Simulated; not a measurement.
# Ru4As8, r2SCAN: a self-consistent calculation at fixed positions

Program: an electronic-structure code (development build), plane waves with its own PAW datasets. The cell is a slab in vacuum. It was generated, and needn't be a real material.

## Input

Lengths are in Å, energies in eV and positions fractional. Keys for the starting density, mixing and convergence are left out.

```yaml
crystal:
  lattice:
    - [5.459702, 0.0, 0.0]
    - [0.185226, -6.16249, 0.0]
    - [0.0, 0.0, 21.63425142]
  atoms:
    - { symbol: Ru, position: [0.999183, 0.01085, 0.45970262] }
    - { symbol: Ru, position: [0.005107, 0.011463, 0.6071045] }
    - { symbol: Ru, position: [0.501927, 0.491962, 0.3928955] }
    - { symbol: Ru, position: [0.499352, 0.513071, 0.53609952] }
    - { symbol: As, position: [0.166769, 0.638137, 0.46975791] }
    - { symbol: As, position: [0.175438, 0.64316, 0.60348573] }
    - { symbol: As, position: [0.82599, 0.382293, 0.47173281] }
    - { symbol: As, position: [0.831556, 0.385946, 0.59810428] }
    - { symbol: As, position: [0.665094, 0.857806, 0.39470974] }
    - { symbol: As, position: [0.677098, 0.868779, 0.52969886] }
    - { symbol: As, position: [0.324071, 0.130329, 0.39327509] }
    - { symbol: As, position: [0.345498, 0.124199, 0.53377717] }
kpoints:
  mp_grid: { grid: [4, 3, 1], shift: [0.5, 0.0, 0.0] }
magnetization:
  spin_polarized: false
scf:
  occupations: { method: fermi_dirac }
  lower_state_search: "off"
hamiltonian:
  pseudopotentials: { kind: paw }
  xc: r2scan
efield:
  axis: 3
  dipole_correction: true
basis:
  ecutwfc: 500
```

## Result

- Free energy: -62476.5789 eV per cell, -5206.3816 eV per atom (its zero depends on the PAW datasets)
- Energy extrapolated to zero smearing: -62476.4564 eV per cell
- Valence electrons: 184
- k-points at the start of the run: 6
- Spin: not polarised

Electrons near each atom are the smooth valence density's integral over a sphere (radii in Å: Ru 1.40, As 1.40). The spheres may overlap, only waves up to 11 Å⁻¹ are summed, and the values aren't ionic charges.

| Atom | Electrons |
|---|---|
| Ru 1 | 15.36 |
| Ru 2 | 15.02 |
| Ru 3 | 15.04 |
| Ru 4 | 15.56 |
| As 5 | 14.24 |
| As 6 | 14.15 |
| As 7 | 14.32 |
| As 8 | 14.18 |
| As 9 | 14.08 |
| As 10 | 14.27 |
| As 11 | 14.12 |
| As 12 | 14.17 |

Long-wave Fourier components of the smooth valence density, as its integral over the cell times exp(-iG·r), in electrons:

| h k l | d, Å | Re | Im |
|---|---|---|---|
| 0 0 1 | 21.634 | -161 | -0.73 |
| 0 0 2 | 10.817 | 103 | 0.41 |
| 0 0 3 | 7.211 | -35.3 | 1.16 |
| 0 1 0 | 6.162 | -0.81 | 2.43 |
| 0 1 1 | 5.927 | 0.41 | -6.15 |
| 0 1 -1 | 5.927 | 1.89 | 1.80 |
| 1 0 0 | 5.457 | -0.84 | 0.23 |
| 0 0 4 | 5.409 | -15.9 | -3.19 |
| 0 1 2 | 5.354 | -0.96 | 7.93 |
| 0 1 -2 | 5.354 | -2.79 | -4.82 |
| 1 0 1 | 5.292 | 1.13 | 19.4 |
| 1 0 -1 | 5.292 | 0.03 | -21.0 |
| 1 0 2 | 4.872 | -0.69 | -24.9 |
| 1 0 -2 | 4.872 | 0.64 | 29.0 |

This state isn't known to be the ground state.
